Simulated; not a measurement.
# Dy2Co4, PBE: a self-consistent calculation at fixed positions

Program: an electronic-structure code (development build), plane waves with its own PAW datasets. The cell matches entry 1540854 of the Crystallography Open Database, at 1.003 times its volume per atom.

## Input

Lengths are in Å, energies in eV and positions fractional. Keys for the starting density, mixing and convergence are left out.

```yaml
crystal:
  lattice:
    - [0.0, 3.59881809, 3.59881809]
    - [3.59881809, 0.0, 3.59881809]
    - [3.59881809, 3.59881809, 0.0]
  atoms:
    - { symbol: Dy, position: [0.0, 0.0, 0.0] }
    - { symbol: Dy, position: [0.25, 0.25, 0.25] }
    - { symbol: Co, position: [0.625, 0.625, 0.625] }
    - { symbol: Co, position: [0.125, 0.625, 0.625] }
    - { symbol: Co, position: [0.625, 0.625, 0.125] }
    - { symbol: Co, position: [0.625, 0.125, 0.625] }
kpoints:
  mp_grid: { grid: [4, 4, 4], shift: [0.0, 0.0, 0.0] }
magnetization:
  spin_polarized: true
scf:
  occupations: { method: fermi_dirac }
hamiltonian:
  pseudopotentials: { kind: paw }
  xc: pbe
basis:
  ecutwfc: 420
```

## Result

- Free energy: -41716.4735 eV per cell, -6952.7456 eV per atom (its zero depends on the PAW datasets)
- Energy extrapolated to zero smearing: -41716.2437 eV per cell
- Valence electrons: 108
- k-points at the start of the run: 36 (the crystal's symmetry wasn't imposed)
- Spin: collinear
- Total spin moment of the cell: about 13.6 μB

Electrons near each atom are the smooth valence density's integral over a sphere (radii in Å: Dy 1.40, Co 1.39). The spheres may overlap, only waves up to 11 Å⁻¹ are summed, and the values aren't ionic charges. The spin moments are the program's own, from other spheres that don't overlap.

| Atom | Electrons | Spin moment, μB |
|---|---|---|
| Dy 1 | 17.98 | 4.59 |
| Dy 2 | 17.98 | 4.59 |
| Co 3 | 16.73 | 1.24 |
| Co 4 | 16.73 | 1.24 |
| Co 5 | 16.73 | 1.24 |
| Co 6 | 16.74 | 1.24 |

Long-wave Fourier components of the smooth valence density, as its integral over the cell times exp(-iG·r), in electrons:

| h k l | d, Å | Re | Im |
|---|---|---|---|
| 0 1 0 | 4.156 | -5.11 | 5.11 |
| 1 0 0 | 4.156 | -5.12 | 5.12 |
| 0 0 1 | 4.156 | -5.12 | 5.12 |
| 1 1 1 | 4.156 | -5.12 | -5.12 |
| 1 -1 0 | 2.545 | 22.0 | 0.00 |
| 1 2 1 | 2.545 | 22.0 | 0.00 |
| 2 1 1 | 2.545 | 22.0 | 0.00 |
| 0 1 -1 | 2.545 | 22.0 | 0.00 |
| 1 0 -1 | 2.545 | 22.0 | 0.00 |
| 1 1 2 | 2.545 | 22.0 | 0.00 |
| 0 2 1 | 2.170 | 23.9 | 23.9 |
| 1 2 0 | 2.170 | 23.9 | 23.9 |
| 1 -1 1 | 2.170 | 23.9 | -23.9 |
| 1 -1 -1 | 2.170 | 23.9 | 23.9 |

This state isn't known to be the ground state. An open f shell has many self-consistent states, and a run often ends in a higher one.
